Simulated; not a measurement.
# Ho2Cl2O3H4, PBE: a self-consistent calculation at fixed positions

Program: an electronic-structure code (development build), plane waves with its own PAW datasets. The cell is a crystal's, with a point defect. It was generated, and needn't be a real material.

## Input

Lengths are in Å, energies in eV and positions fractional. Keys for the starting density, mixing and convergence are left out.

```yaml
crystal:
  lattice:
    - [6.160789, 0.004735, 0.012714]
    - [0.00276, 3.524697, 0.017671]
    - [-1.910591, 0.029378, 6.320448]
  atoms:
    - { symbol: Ho, position: [0.285807, 0.250186, 0.113356] }
    - { symbol: Ho, position: [0.715783, 0.751162, 0.887595] }
    - { symbol: Cl, position: [0.232572, 0.748032, 0.429946] }
    - { symbol: Cl, position: [0.769458, 0.253855, 0.571987] }
    - { symbol: O, position: [0.105329, 0.750844, 0.912815] }
    - { symbol: H, position: [0.128888, 0.749831, 0.768063] }
    - { symbol: H, position: [0.875089, 0.251864, 0.230611] }
    - { symbol: O, position: [0.553202, 0.74845, 0.164837] }
    - { symbol: O, position: [0.452942, 0.255587, 0.83703] }
    - { symbol: H, position: [0.665416, 0.757819, 0.302879] }
    - { symbol: H, position: [0.337655, 0.252171, 0.693377] }
kpoints:
  mp_grid: { grid: [3, 5, 3], shift: [0.0, 0.0, 0.5] }
magnetization:
  spin_polarized: false
scf:
  occupations: { method: fermi_dirac }
  lower_state_search: "off"
hamiltonian:
  pseudopotentials: { kind: paw }
  xc: pbe
basis:
  ecutwfc: 420
```

## Result

- Free energy: -26568.5716 eV per cell, -2415.3247 eV per atom (its zero depends on the PAW datasets)
- Energy extrapolated to zero smearing: -26567.8516 eV per cell
- Valence electrons: 78
- k-points at the start of the run: 23
- Spin: not polarised

Electrons near each atom are the smooth valence density's integral over a sphere (radii in Å: Ho 1.40, Cl 1.28, O 0.95, H 0.66). The spheres may overlap, only waves up to 11 Å⁻¹ are summed, and the values aren't ionic charges.

| Atom | Electrons |
|---|---|
| Ho 1 | 18.94 |
| Ho 2 | 18.89 |
| Cl 3 | 6.23 |
| Cl 4 | 6.24 |
| O 5 | 5.86 |
| H 6 | 0.94 |
| H 7 | 0.51 |
| O 8 | 5.87 |
| O 9 | 5.85 |
| H 10 | 1.03 |
| H 11 | 0.95 |

Long-wave Fourier components of the smooth valence density, as its integral over the cell times exp(-iG·r), in electrons:

| h k l | d, Å | Re | Im |
|---|---|---|---|
| 0 0 1 | 6.324 | 27.5 | 2.76 |
| 1 0 0 | 5.901 | -12.5 | -3.12 |
| 1 0 -1 | 5.109 | 11.7 | -4.95 |
| 1 0 1 | 3.804 | -24.7 | -0.38 |
| 0 1 0 | 3.525 | -0.25 | 4.75 |
| 1 0 -2 | 3.196 | 21.4 | -4.80 |
| 0 0 2 | 3.162 | 4.75 | 4.04 |
| 0 1 1 | 3.092 | -9.36 | 3.87 |
| 0 1 -1 | 3.066 | 9.52 | 3.95 |
| 1 1 0 | 3.032 | -19.4 | 3.69 |
| 2 0 -1 | 3.028 | -12.4 | -4.48 |
| 1 -1 0 | 3.020 | 19.7 | -3.47 |
| 2 0 0 | 2.950 | -23.0 | -4.09 |
| 1 -1 -1 | 2.907 | 18.2 | -1.59 |

This state isn't known to be the ground state.
